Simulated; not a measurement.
# CeNi2Au2, a composed functional: a self-consistent calculation at fixed positions

Program: an electronic-structure code (development build), plane waves with its own PAW datasets. The cell is a known structure type with other elements put in, at an estimated volume. It was generated, and needn't be a real material.

## Input

Lengths are in Å, energies in eV and positions fractional. Keys for the starting density, mixing and convergence are left out.

```yaml
crystal:
  lattice:
    - [0.0, 4.074768, 0.0]
    - [4.074768, 0.0, 0.0]
    - [2.037384, 2.037384, -4.881668]
  atoms:
    - { symbol: Ce, position: [0.0, 0.0, 0.0] }
    - { symbol: Ni, position: [0.75, 0.25, 0.5] }
    - { symbol: Ni, position: [0.25, 0.75, 0.5] }
    - { symbol: Au, position: [0.368, 0.368, 0.264] }
    - { symbol: Au, position: [0.632, 0.632, 0.736] }
kpoints:
  mp_grid: { grid: [3, 3, 2], shift: [0, 0, 0] }
magnetization:
  spin_polarized: false
scf:
  occupations: { method: gaussian, width: 0.0157 }
hamiltonian:
  pseudopotentials: { kind: paw }
  xc:
    exchange: pbe
    correlation: pbe
    exx: { coeff: 0.403, omega: 0.151 }
basis:
  ecutwfc: 420
```

## Result

The hybrid ran on the mesh above. Its free energy and density were then corrected to a 5×5×4 mesh, by adding the change that a PBE run showed between the two meshes.

- Free energy: -44560.7068 eV per cell, -8912.1414 eV per atom (its zero depends on the PAW datasets)
- Valence electrons: 86
- Spin: not polarised

Electrons near each atom are the smooth valence density's integral over a sphere (radii in Å: Ce 1.40, Ni 1.38, Au 1.40). The spheres may overlap, only waves up to 11 Å⁻¹ are summed, and the values aren't ionic charges.

| Atom | Electrons |
|---|---|
| Ce 1 | 9.15 |
| Ni 2 | 18.26 |
| Ni 3 | 18.26 |
| Au 4 | 18.32 |
| Au 5 | 18.32 |

Long-wave Fourier components of the smooth valence density, as its integral over the cell times exp(-iG·r), in electrons:

| h k l | d, Å | Re | Im |
|---|---|---|---|
| 0 0 1 | 4.882 | -27.1 | 0.00 |
| 0 1 0 | 3.760 | -12.6 | 0.00 |
| 0 1 1 | 3.760 | -12.6 | 0.00 |
| 1 0 0 | 3.760 | -12.6 | 0.00 |
| 1 0 1 | 3.760 | -12.6 | 0.00 |
| 1 1 1 | 2.881 | -0.23 | 0.00 |
| 1 -1 0 | 2.881 | -0.26 | 0.00 |
| 0 1 2 | 2.543 | 18.8 | 0.00 |
| 0 1 -1 | 2.543 | 18.7 | 0.00 |
| 1 0 2 | 2.543 | 18.8 | 0.00 |
| 1 0 -1 | 2.543 | 18.8 | 0.00 |
| 1 1 0 | 2.481 | 26.0 | 0.00 |
| 1 1 2 | 2.481 | 26.0 | 0.00 |
| 1 -1 1 | 2.481 | 26.0 | 0.00 |

This state isn't known to be the ground state.
